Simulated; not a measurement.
# UCu2Si2, a composed functional: a self-consistent calculation at fixed positions

Program: an electronic-structure code (development build), plane waves with its own PAW datasets. The cell is a known structure type with other elements put in, at an estimated volume. It was generated, and needn't be a real material.

## Input

Lengths are in Å, energies in eV and positions fractional. Keys for the starting density, mixing and convergence are left out.

```yaml
crystal:
  lattice:
    - [0.0, 4.11182, 0.0]
    - [4.11182, 0.0, 0.0]
    - [2.05591, 2.05591, -4.982993]
  atoms:
    - { symbol: U, position: [0.0, 0.0, 0.0] }
    - { symbol: Cu, position: [0.75, 0.25, 0.5] }
    - { symbol: Cu, position: [0.25, 0.75, 0.5] }
    - { symbol: Si, position: [0.375, 0.375, 0.25] }
    - { symbol: Si, position: [0.625, 0.625, 0.75] }
kpoints:
  mp_grid: { grid: [5, 5, 4], shift: [0.0, 0.0, 0.5] }
magnetization:
  spin_polarized: false
scf:
  occupations: { method: fermi_dirac }
  lower_state_search: "off"
hamiltonian:
  pseudopotentials: { kind: paw }
  xc: { exchange: slater, correlation: pbe }
basis:
  ecutwfc: 420
```

## Result

- Free energy: -27843.3193 eV per cell, -5568.6639 eV per atom (its zero depends on the PAW datasets)
- Energy extrapolated to zero smearing: -27843.1389 eV per cell
- Valence electrons: 60
- k-points at the start of the run: 30
- Spin: not polarised

Electrons near each atom are the smooth valence density's integral over a sphere (radii in Å: U 1.40, Cu 1.40, Si 1.40). The spheres may overlap, only waves up to 11 Å⁻¹ are summed, and the values aren't ionic charges.

| Atom | Electrons |
|---|---|
| U 1 | 10.81 |
| Cu 2 | 18.82 |
| Cu 3 | 18.82 |
| Si 4 | 3.51 |
| Si 5 | 3.51 |

Long-wave Fourier components of the smooth valence density, as the integral over the cell of the density times exp(-iG·r), in electrons:

| h k l | d, Å | Re | Im |
|---|---|---|---|
| 0 0 1 | 4.983 | -24.5 | 0.00 |
| 0 1 0 | 3.801 | 4.96 | 0.00 |
| 0 1 1 | 3.801 | 4.96 | 0.00 |
| 1 0 0 | 3.801 | 4.96 | 0.00 |
| 1 0 1 | 3.801 | 4.96 | 0.00 |
| 1 1 1 | 2.908 | -21.8 | 0.00 |
| 1 -1 0 | 2.908 | -21.8 | 0.00 |
| 0 1 2 | 2.584 | 4.88 | 0.00 |
| 0 1 -1 | 2.584 | 4.88 | 0.00 |
| 1 0 2 | 2.584 | 4.88 | 0.00 |
| 1 0 -1 | 2.584 | 4.88 | 0.00 |
| 1 1 0 | 2.511 | 30.2 | 0.00 |
| 1 1 2 | 2.511 | 30.2 | 0.00 |
| 1 -1 1 | 2.511 | 30.2 | 0.00 |

This state isn't known to be the ground state.
